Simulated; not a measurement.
# Si2CdS4, a composed functional: a self-consistent calculation at fixed positions

Program: an electronic-structure code (development build), plane waves with its own PAW datasets. The cell is a known structure type with other elements put in, at an estimated volume. It was generated, and needn't be a real material.

## Input

Lengths are in Å, energies in eV and positions fractional. Keys for the starting density, mixing and convergence are left out.

```yaml
crystal:
  lattice:
    - [0.0, 5.510199, 0.0]
    - [5.510199, 0.0, 0.0]
    - [2.755099, 2.755099, -4.97756]
  atoms:
    - { symbol: Si, position: [0.5, 0.5, 0.0] }
    - { symbol: Si, position: [0.75, 0.25, 0.5] }
    - { symbol: Cd, position: [0.0, 0.0, 0.0] }
    - { symbol: S, position: [0.4, 0.41, 0.72] }
    - { symbol: S, position: [0.59, 0.12, 0.28] }
    - { symbol: S, position: [0.88, 0.87, 0.72] }
    - { symbol: S, position: [0.13, 0.6, 0.28] }
kpoints:
  mp_grid: { grid: [2, 2, 2], shift: [0, 0, 0] }
magnetization:
  spin_polarized: false
scf:
  occupations: { method: fermi_dirac, width: 0.0616 }
hamiltonian:
  pseudopotentials: { kind: paw }
  xc: { preset: r2scan0, exx: 0.089 }
basis:
  ecutwfc: 500
```

## Result

The hybrid ran on the mesh above. Its free energy and density were then corrected to a 4×4×4 mesh, by adding the change that an r2SCAN run showed between the two meshes.

- Free energy: -13170.0890 eV per cell, -1881.4413 eV per atom (its zero depends on the PAW datasets)
- Valence electrons: 52
- k-points at the start of the run: 4
- Spin: not polarised

Electrons near each atom are the smooth valence density's integral over a sphere (radii in Å: Si 1.40, Cd 1.40, S 1.32). The spheres may overlap, only waves up to 11 Å⁻¹ are summed, and the values aren't ionic charges.

| Atom | Electrons |
|---|---|
| Si 1 | 3.40 |
| Si 2 | 3.50 |
| Cd 3 | 18.82 |
| S 4 | 5.42 |
| S 5 | 5.42 |
| S 6 | 5.42 |
| S 7 | 5.42 |

Long-wave Fourier components of the smooth valence density, as its integral over the cell times exp(-iG·r), in electrons:

| h k l | d, Å | Re | Im |
|---|---|---|---|
| 0 0 1 | 4.978 | 13.6 | 0.00 |
| 0 1 0 | 4.821 | 13.4 | -1.83 |
| 0 1 1 | 4.821 | 13.4 | 1.83 |
| 1 0 0 | 4.821 | 13.4 | 1.83 |
| 1 0 1 | 4.821 | 13.4 | -1.83 |
| 1 -1 0 | 3.896 | 15.5 | 0.00 |
| 1 1 1 | 3.896 | 15.5 | 0.00 |
| 1 -1 1 | 3.068 | 15.7 | 10.7 |
| 1 1 0 | 3.068 | 15.7 | 10.7 |
| 1 -1 -1 | 3.068 | 15.7 | -10.7 |
| 1 1 2 | 3.068 | 15.7 | -10.7 |
| 0 1 2 | 2.843 | 12.9 | -0.85 |
| 0 1 -1 | 2.843 | 12.9 | 0.85 |
| 1 0 2 | 2.843 | 12.9 | 0.85 |

This state isn't known to be the ground state.
